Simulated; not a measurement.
# O6Ge6Li, PBE: a self-consistent calculation at fixed positions

Program: an electronic-structure code (development build), plane waves with its own PAW datasets. The cell is a known structure type with other elements put in, at an estimated volume, with no exact symmetry. It was generated, and needn't be a real material.

## Input

Lengths are in Å, energies in eV and positions fractional. Keys for the starting density, mixing and convergence are left out.

```yaml
crystal:
  lattice:
    - [4.8452181, 0.00891124, -0.00229664]
    - [-2.41489219, 4.25750244, 0.02256859]
    - [-0.00351632, 0.03786973, 7.43106053]
  atoms:
    - { symbol: O, position: [0.480556, 0.980407, 0.277942] }
    - { symbol: O, position: [0.47156, 0.494891, 0.281322] }
    - { symbol: O, position: [0.982978, 0.455668, 0.237363] }
    - { symbol: O, position: [0.999924, 0.518081, 0.743841] }
    - { symbol: O, position: [0.503918, 0.458664, 0.750645] }
    - { symbol: O, position: [0.500973, 0.005495, 0.734592] }
    - { symbol: Ge, position: [0.985763, 0.006661, 0.360787] }
    - { symbol: Ge, position: [0.983463, 0.006447, 0.661377] }
    - { symbol: Ge, position: [0.344678, 0.650337, 0.479672] }
    - { symbol: Ge, position: [0.673651, 0.358157, 0.488664] }
    - { symbol: Li, position: [0.008042, 0.014098, 0.002048] }
    - { symbol: Ge, position: [0.319327, 0.644178, 0.005026] }
    - { symbol: Ge, position: [0.743954, 0.346474, 0.971034] }
kpoints:
  mp_grid: { grid: [4, 4, 3], shift: [0.5, 0.0, 0.5] }
magnetization:
  spin_polarized: false
scf:
  occupations: { method: fermi_dirac }
hamiltonian:
  pseudopotentials: { kind: paw }
  xc: pbe
basis:
  ecutwfc: 420
```

## Result

- Free energy: -29362.1509 eV per cell, -2258.6270 eV per atom (its zero depends on the PAW datasets)
- Energy extrapolated to zero smearing: -29362.0234 eV per cell
- Valence electrons: 123
- k-points at the start of the run: 24
- Spin: not polarised

Electrons near each atom are the smooth valence density's integral over a sphere (radii in Å: O 0.95, Ge 1.40, Li 1.40). The spheres may overlap, only waves up to 11 Å⁻¹ are summed, and the values aren't ionic charges.

| Atom | Electrons |
|---|---|
| O 1 | 5.54 |
| O 2 | 5.63 |
| O 3 | 5.53 |
| O 4 | 5.56 |
| O 5 | 5.49 |
| O 6 | 5.47 |
| Ge 7 | 12.93 |
| Ge 8 | 12.87 |
| Ge 9 | 13.24 |
| Ge 10 | 12.94 |
| Li 11 | 2.78 |
| Ge 12 | 12.73 |
| Ge 13 | 13.00 |

Long-wave Fourier components of the smooth valence density, as its integral over the cell times exp(-iG·r), in electrons:

| h k l | d, Å | Re | Im |
|---|---|---|---|
| 0 0 1 | 7.431 | -15.0 | 0.58 |
| 0 1 0 | 4.262 | -12.4 | -3.02 |
| 1 0 0 | 4.219 | -2.35 | 2.94 |
| 1 -1 0 | 4.206 | -8.51 | 6.19 |
| 0 0 2 | 3.715 | 7.79 | 9.69 |
| 0 1 1 | 3.713 | -8.37 | 0.75 |
| 0 1 -1 | 3.681 | -12.9 | -1.63 |
| 1 0 1 | 3.675 | -5.93 | 1.01 |
| 1 -1 -1 | 3.669 | -20.8 | 1.30 |
| 1 0 -1 | 3.662 | 1.84 | -2.60 |
| 1 -1 1 | 3.651 | -10.1 | 1.39 |
| 0 1 2 | 2.815 | -15.5 | -1.09 |
| 1 0 2 | 2.794 | -11.9 | -3.29 |
| 1 -1 -2 | 2.792 | -14.5 | 3.77 |

This state isn't known to be the ground state.
